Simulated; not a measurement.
# Li2V2Si2O6, r2SCAN: a self-consistent calculation at fixed positions

Program: an electronic-structure code (development build), plane waves with its own PAW datasets. The cell is a known structure type with other elements put in, at an estimated volume. It was generated, and needn't be a real material.

## Input

Lengths are in Å, energies in eV and positions fractional. Keys for the starting density, mixing and convergence are left out.

```yaml
crystal:
  lattice:
    - [4.99161019, 0.0, 0.0]
    - [2.44982767, 4.42324043, 0.0]
    - [1.96424097, 1.60963756, 5.83079619]
  atoms:
    - { symbol: Li, position: [0.7419, 0.1288, 0.1632] }
    - { symbol: Li, position: [0.2581, 0.8712, 0.8368] }
    - { symbol: V, position: [0.3572, 0.7275, 0.3424] }
    - { symbol: V, position: [0.6428, 0.2725, 0.6576] }
    - { symbol: Si, position: [0.0705, 0.403, 0.2692] }
    - { symbol: Si, position: [0.9295, 0.597, 0.7308] }
    - { symbol: O, position: [0.1246, 0.688, 0.20826] }
    - { symbol: O, position: [0.8754, 0.312, 0.79174] }
    - { symbol: O, position: [0.3294, 0.0983, 0.2598] }
    - { symbol: O, position: [0.6706, 0.9017, 0.7402] }
    - { symbol: O, position: [0.2565, 0.5768, 0.66029] }
    - { symbol: O, position: [0.7435, 0.4232, 0.33971] }
kpoints:
  mp_grid: { grid: [4, 4, 3], shift: [0.5, 0.0, 0.5] }
magnetization:
  spin_polarized: false
scf:
  occupations: { method: fermi_dirac }
  lower_state_search: "off"
hamiltonian:
  pseudopotentials: { kind: paw }
  xc: r2scan
basis:
  ecutwfc: 500
```

## Result

- Free energy: -10932.0765 eV per cell, -911.0064 eV per atom (its zero depends on the PAW datasets)
- Energy extrapolated to zero smearing: -10931.9571 eV per cell
- Valence electrons: 76
- k-points at the start of the run: 24
- Spin: not polarised

Electrons near each atom are the smooth valence density's integral over a sphere (radii in Å: Li 1.40, V 1.40, Si 1.40, O 0.95). The spheres may overlap, only waves up to 11 Å⁻¹ are summed, and the values aren't ionic charges.

| Atom | Electrons |
|---|---|
| Li 1 | 2.98 |
| Li 2 | 2.98 |
| V 3 | 14.42 |
| V 4 | 14.42 |
| Si 5 | 8.44 |
| Si 6 | 8.44 |
| O 7 | 6.08 |
| O 8 | 6.08 |
| O 9 | 6.12 |
| O 10 | 6.12 |
| O 11 | 6.11 |
| O 12 | 6.11 |

Long-wave Fourier components of the smooth valence density, as its integral over the cell times exp(-iG·r), in electrons:

| h k l | d, Å | Re | Im |
|---|---|---|---|
| 0 0 1 | 5.831 | -14.2 | 0.00 |
| 1 0 0 | 4.311 | -7.12 | 0.00 |
| 0 1 0 | 4.264 | -8.04 | 0.00 |
| 1 1 1 | 4.131 | -18.0 | 0.00 |
| 0 1 1 | 3.984 | 17.5 | 0.00 |
| 1 1 0 | 3.977 | 15.9 | 0.00 |
| 1 0 1 | 3.764 | -9.04 | 0.00 |
| 1 0 -1 | 3.230 | 23.9 | 0.00 |
| 0 1 -1 | 3.074 | -4.19 | 0.00 |
| 1 1 2 | 2.978 | 19.8 | 0.00 |
| 0 0 2 | 2.915 | -29.9 | 0.00 |
| 1 1 -1 | 2.809 | 0.07 | 0.00 |
| 0 1 2 | 2.775 | -8.26 | 0.00 |
| 1 0 2 | 2.616 | 6.67 | 0.00 |

This state isn't known to be the ground state.
